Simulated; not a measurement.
# HgCoS6H3, r2SCAN: a self-consistent calculation at fixed positions

Program: an electronic-structure code (development build), plane waves with its own PAW datasets. The cell is disordered. It was generated, and needn't be a real material.

## Input

Lengths are in Å, energies in eV and positions fractional. Keys for the starting density, mixing and convergence are left out.

```yaml
crystal:
  lattice:
    - [4.972834, -0.000594, -0.14311]
    - [0.082277, 6.213829, -0.375259]
    - [0.604548, 0.48039, 5.690493]
  atoms:
    - { symbol: Hg, position: [0.873188, 0.084892, 0.660971] }
    - { symbol: Co, position: [0.165506, 0.275982, 0.098282] }
    - { symbol: S, position: [0.720752, 0.454104, 0.386023] }
    - { symbol: S, position: [0.205252, 0.441298, 0.551071] }
    - { symbol: S, position: [0.503627, 0.755923, 0.665579] }
    - { symbol: H, position: [0.029619, 0.754444, 0.522304] }
    - { symbol: S, position: [0.6855, 0.904478, 0.243178] }
    - { symbol: S, position: [0.059987, 0.732362, 0.946141] }
    - { symbol: H, position: [0.295129, 0.764773, 0.355189] }
    - { symbol: S, position: [0.67592, 0.438522, 0.931638] }
    - { symbol: H, position: [0.336955, 0.066065, 0.623607] }
kpoints:
  mp_grid: { grid: [4, 3, 3], shift: [0.0, 0.0, 0.0] }
magnetization:
  spin_polarized: false
scf:
  occupations: { method: gaussian, width: 0.0214 }
  lower_state_search: "off"
hamiltonian:
  pseudopotentials: { kind: paw }
  xc: r2scan
basis:
  ecutwfc: 500
```

## Result

- Free energy: -24428.2663 eV per cell, -2220.7515 eV per atom (its zero depends on the PAW datasets)
- Energy extrapolated to zero smearing: -24428.2641 eV per cell
- Valence electrons: 76
- k-points at the start of the run: 19
- Spin: not polarised

Electrons near each atom are the smooth valence density's integral over a sphere (radii in Å: Hg 1.40, Co 1.39, S 1.32, H 0.66). The spheres may overlap, only waves up to 11 Å⁻¹ are summed, and the values aren't ionic charges.

| Atom | Electrons |
|---|---|
| Hg 1 | 18.46 |
| Co 2 | 15.78 |
| S 3 | 5.01 |
| S 4 | 5.01 |
| S 5 | 5.07 |
| H 6 | 0.48 |
| S 7 | 4.98 |
| S 8 | 4.98 |
| H 9 | 0.45 |
| S 10 | 5.02 |
| H 11 | 0.49 |

Long-wave Fourier components of the smooth valence density, as its integral over the cell times exp(-iG·r), in electrons:

| h k l | d, Å | Re | Im |
|---|---|---|---|
| 0 1 0 | 6.223 | 3.49 | -15.4 |
| 0 0 1 | 5.724 | -0.03 | 6.99 |
| 1 0 0 | 4.960 | 15.7 | 3.85 |
| 0 1 1 | 4.264 | -9.86 | 4.03 |
| 0 1 -1 | 4.163 | -4.10 | -15.3 |
| 1 1 0 | 3.903 | 1.41 | -1.90 |
| 1 0 1 | 3.899 | -7.46 | -7.80 |
| 1 -1 0 | 3.854 | 12.4 | 22.3 |
| 1 0 -1 | 3.614 | 12.9 | -15.8 |
| 1 1 1 | 3.344 | -17.7 | 15.8 |
| 1 -1 1 | 3.265 | 0.13 | -9.22 |
| 1 -1 -1 | 3.133 | 11.4 | -2.16 |
| 1 1 -1 | 3.118 | -9.24 | -22.2 |
| 0 2 0 | 3.112 | -4.89 | -0.12 |

This state isn't known to be the ground state.
